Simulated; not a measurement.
# Lu2Si2Al, a composed functional: a self-consistent calculation at fixed positions

Program: an electronic-structure code (development build), plane waves with its own PAW datasets. The cell is strained, with displaced atoms. It was generated, and needn't be a real material.

## Input

Lengths are in Å, energies in eV and positions fractional. Keys for the starting density, mixing and convergence are left out.

```yaml
crystal:
  lattice:
    - [0.041747, -0.020984, 4.044768]
    - [4.100364, -2.783919, 2.081139]
    - [4.14155, 2.907192, -1.993324]
  atoms:
    - { symbol: Lu, position: [0.536723, 0.681355, 0.738994] }
    - { symbol: Lu, position: [0.487294, 0.310801, 0.279801] }
    - { symbol: Si, position: [0.788402, 0.697603, 0.298297] }
    - { symbol: Si, position: [0.203097, 0.289442, 0.72328] }
    - { symbol: Al, position: [0.014752, 0.994602, 0.001625] }
kpoints:
  mp_grid: { grid: [6, 4, 4], shift: [0.0, 0.5, 0.5] }
magnetization:
  spin_polarized: false
scf:
  occupations: { method: fermi_dirac }
  lower_state_search: "off"
hamiltonian:
  pseudopotentials: { kind: paw }
  xc:
    exchange: { pbe: { weight: 1.0, kappa: 0.566, mu: 0.231 } }
    correlation: lyp
basis:
  ecutwfc: 420
```

## Result

- Free energy: -31264.3289 eV per cell, -6252.8658 eV per atom (its zero depends on the PAW datasets)
- Energy extrapolated to zero smearing: -31264.2990 eV per cell
- Valence electrons: 61
- k-points at the start of the run: 48
- Spin: not polarised

Electrons near each atom are the smooth valence density's integral over a sphere (radii in Å: Lu 1.40, Si 1.40, Al 1.40). The spheres may overlap, only waves up to 11 Å⁻¹ are summed, and the values aren't ionic charges.

| Atom | Electrons |
|---|---|
| Lu 1 | 23.02 |
| Lu 2 | 23.01 |
| Si 3 | 3.63 |
| Si 4 | 3.64 |
| Al 5 | 2.23 |

Long-wave Fourier components of the smooth valence density, as its integral over the cell times exp(-iG·r), in electrons:

| h k l | d, Å | Re | Im |
|---|---|---|---|
| 0 0 1 | 4.736 | -4.89 | 0.38 |
| 0 1 0 | 4.606 | -16.4 | -0.41 |
| 0 1 1 | 4.119 | -29.0 | 1.11 |
| 1 1 0 | 3.661 | 6.93 | -0.81 |
| 1 0 -1 | 3.600 | 8.13 | -0.61 |
| 1 1 -1 | 3.309 | -34.5 | -0.24 |
| 1 0 0 | 3.275 | -34.0 | 2.64 |
| 0 1 -1 | 2.834 | 30.5 | 2.49 |
| 1 1 1 | 2.607 | 29.5 | -3.22 |
| 1 0 -2 | 2.580 | 29.0 | 1.24 |
| 1 2 0 | 2.580 | 25.2 | -0.59 |
| 1 -1 -1 | 2.522 | 24.1 | -0.96 |
| 0 1 2 | 2.501 | 18.6 | -1.72 |
| 0 2 1 | 2.443 | 23.8 | -0.23 |

This state isn't known to be the ground state.
